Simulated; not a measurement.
# Ba2Zn2S2O2, r2SCAN: a self-consistent calculation at fixed positions

Program: an electronic-structure code (development build), plane waves with its own PAW datasets. The cell matches entry 4310117 of the Crystallography Open Database, at 0.984 times its volume per atom.

## Input

Lengths are in Å, energies in eV and positions fractional. Keys for the starting density, mixing and convergence are left out.

```yaml
crystal:
  lattice:
    - [1.97012471, 6.39192813, 0.0]
    - [1.97012471, -6.39192813, 0.0]
    - [0.0, 0.0, -6.08406973]
  atoms:
    - { symbol: Ba, position: [0.39205, 0.60795, 0.75] }
    - { symbol: Ba, position: [0.60795, 0.39205, 0.25] }
    - { symbol: Zn, position: [0.09778, 0.90222, 0.75] }
    - { symbol: Zn, position: [0.90222, 0.09778, 0.25] }
    - { symbol: S, position: [0.69394, 0.30606, 0.75] }
    - { symbol: S, position: [0.30606, 0.69394, 0.25] }
    - { symbol: O, position: [0.0, 0.0, 0.0] }
    - { symbol: O, position: [0.0, 0.0, 0.5] }
kpoints:
  mp_grid: { grid: [5, 5, 3], shift: [0.0, 0.0, 0.5] }
magnetization:
  spin_polarized: false
scf:
  occupations: { method: fermi_dirac }
  lower_state_search: "off"
hamiltonian:
  pseudopotentials: { kind: paw }
  xc: r2scan
basis:
  ecutwfc: 500
```

## Result

- Free energy: -21540.2717 eV per cell, -2692.5340 eV per atom (its zero depends on the PAW datasets)
- Energy extrapolated to zero smearing: -21540.2717 eV per cell
- Valence electrons: 68
- k-points at the start of the run: 18
- Spin: not polarised

Electrons near each atom are the smooth valence density's integral over a sphere (radii in Å: Ba 1.40, Zn 1.40, S 1.32, O 0.95). The spheres may overlap, only waves up to 11 Å⁻¹ are summed, and the values aren't ionic charges.

| Atom | Electrons |
|---|---|
| Ba 1 | 7.39 |
| Ba 2 | 7.39 |
| Zn 3 | 11.73 |
| Zn 4 | 11.73 |
| S 5 | 5.45 |
| S 6 | 5.45 |
| O 7 | 5.70 |
| O 8 | 5.70 |

Long-wave Fourier components of the smooth valence density, as its integral over the cell times exp(-iG·r), in electrons:

| h k l | d, Å | Re | Im |
|---|---|---|---|
| 1 -1 0 | 6.392 | 14.2 | 0.00 |
| 1 -1 1 | 4.407 | 12.9 | 0.00 |
| 1 -1 -1 | 4.407 | -12.9 | 0.00 |
| 0 1 0 | 3.765 | 15.4 | 0.00 |
| 1 0 0 | 3.765 | 15.4 | 0.00 |
| 0 1 1 | 3.202 | -9.18 | 0.00 |
| 0 1 -1 | 3.202 | 9.18 | 0.00 |
| 1 0 1 | 3.202 | 9.18 | 0.00 |
| 1 0 -1 | 3.202 | -9.18 | 0.00 |
| 2 -2 0 | 3.196 | -9.97 | 0.00 |
| 0 0 2 | 3.042 | -20.1 | 0.00 |
| 1 -2 0 | 2.893 | 11.8 | 0.00 |
| 2 -1 0 | 2.893 | 11.8 | 0.00 |
| 2 -2 1 | 2.829 | 2.92 | 0.00 |

This state isn't known to be the ground state.
